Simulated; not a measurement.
# Sn2S4N4C4, BLYP: a self-consistent calculation at fixed positions

Program: an electronic-structure code (development build), plane waves with its own PAW datasets. The cell is strained, with displaced atoms. It was generated, and needn't be a real material.

## Input

Lengths are in Å, energies in eV and positions fractional. Keys for the starting density, mixing and convergence are left out.

```yaml
crystal:
  lattice:
    - [4.920756, 0.012659, -0.044936]
    - [-0.30697, 5.743351, 0.059503]
    - [-1.404266, -1.841547, 10.063328]
  atoms:
    - { symbol: Sn, position: [0.68269, 0.187031, 0.239393] }
    - { symbol: Sn, position: [0.320079, 0.818636, 0.756561] }
    - { symbol: S, position: [0.236346, 0.865204, 0.096089] }
    - { symbol: S, position: [0.758922, 0.140608, 0.904114] }
    - { symbol: S, position: [0.124232, 0.286451, 0.626001] }
    - { symbol: S, position: [0.869672, 0.715606, 0.377363] }
    - { symbol: "N", position: [0.357751, 0.409683, 0.154767] }
    - { symbol: "N", position: [0.641084, 0.594865, 0.849677] }
    - { symbol: "N", position: [0.42333, 0.209336, 0.406585] }
    - { symbol: "N", position: [0.576253, 0.759542, 0.590135] }
    - { symbol: C, position: [0.310429, 0.596228, 0.124736] }
    - { symbol: C, position: [0.687897, 0.398073, 0.868488] }
    - { symbol: C, position: [0.304131, 0.238074, 0.493332] }
    - { symbol: C, position: [0.702006, 0.753015, 0.499038] }
kpoints:
  mp_grid: { grid: [4, 3, 2], shift: [0.5, 0.5, 0.5] }
magnetization:
  spin_polarized: false
scf:
  occupations: { method: fermi_dirac }
  lower_state_search: "off"
hamiltonian:
  pseudopotentials: { kind: paw }
  xc: blyp
basis:
  ecutwfc: 420
```

## Result

- Free energy: -18254.8776 eV per cell, -1303.9198 eV per atom (its zero depends on the PAW datasets)
- Energy extrapolated to zero smearing: -18254.8776 eV per cell
- Valence electrons: 88
- k-points at the start of the run: 12
- Spin: not polarised

Electrons near each atom are the smooth valence density's integral over a sphere (radii in Å: Sn 1.40, S 1.32, N 1.02, C 1.06). The spheres may overlap, only waves up to 11 Å⁻¹ are summed, and the values aren't ionic charges.

| Atom | Electrons |
|---|---|
| Sn 1 | 12.01 |
| Sn 2 | 12.01 |
| S 3 | 5.57 |
| S 4 | 5.66 |
| S 5 | 5.46 |
| S 6 | 5.71 |
| N 7 | 5.31 |
| N 8 | 5.26 |
| N 9 | 5.43 |
| N 10 | 5.29 |
| C 11 | 4.72 |
| C 12 | 4.73 |
| C 13 | 4.85 |
| C 14 | 4.82 |

Long-wave Fourier components of the smooth valence density, as its integral over the cell times exp(-iG·r), in electrons:

| h k l | d, Å | Re | Im |
|---|---|---|---|
| 0 0 1 | 10.068 | -2.26 | -0.10 |
| 0 1 0 | 5.661 | 2.15 | -0.07 |
| 0 1 -1 | 5.337 | 13.9 | -0.33 |
| 0 0 2 | 5.034 | -11.9 | -0.12 |
| 1 0 0 | 4.855 | -19.8 | 0.21 |
| 1 0 -1 | 4.666 | -7.67 | 0.09 |
| 0 1 1 | 4.610 | -18.5 | -0.64 |
| 1 0 1 | 4.128 | 6.13 | 0.00 |
| 0 1 -2 | 4.126 | -5.60 | 0.07 |
| 1 -1 0 | 3.832 | -6.50 | -0.59 |
| 1 0 -2 | 3.803 | 22.4 | 0.45 |
| 1 1 -1 | 3.611 | -4.02 | 0.47 |
| 1 -1 -1 | 3.591 | -5.85 | 0.32 |
| 1 -1 1 | 3.572 | -16.2 | 0.34 |

This state isn't known to be the ground state.
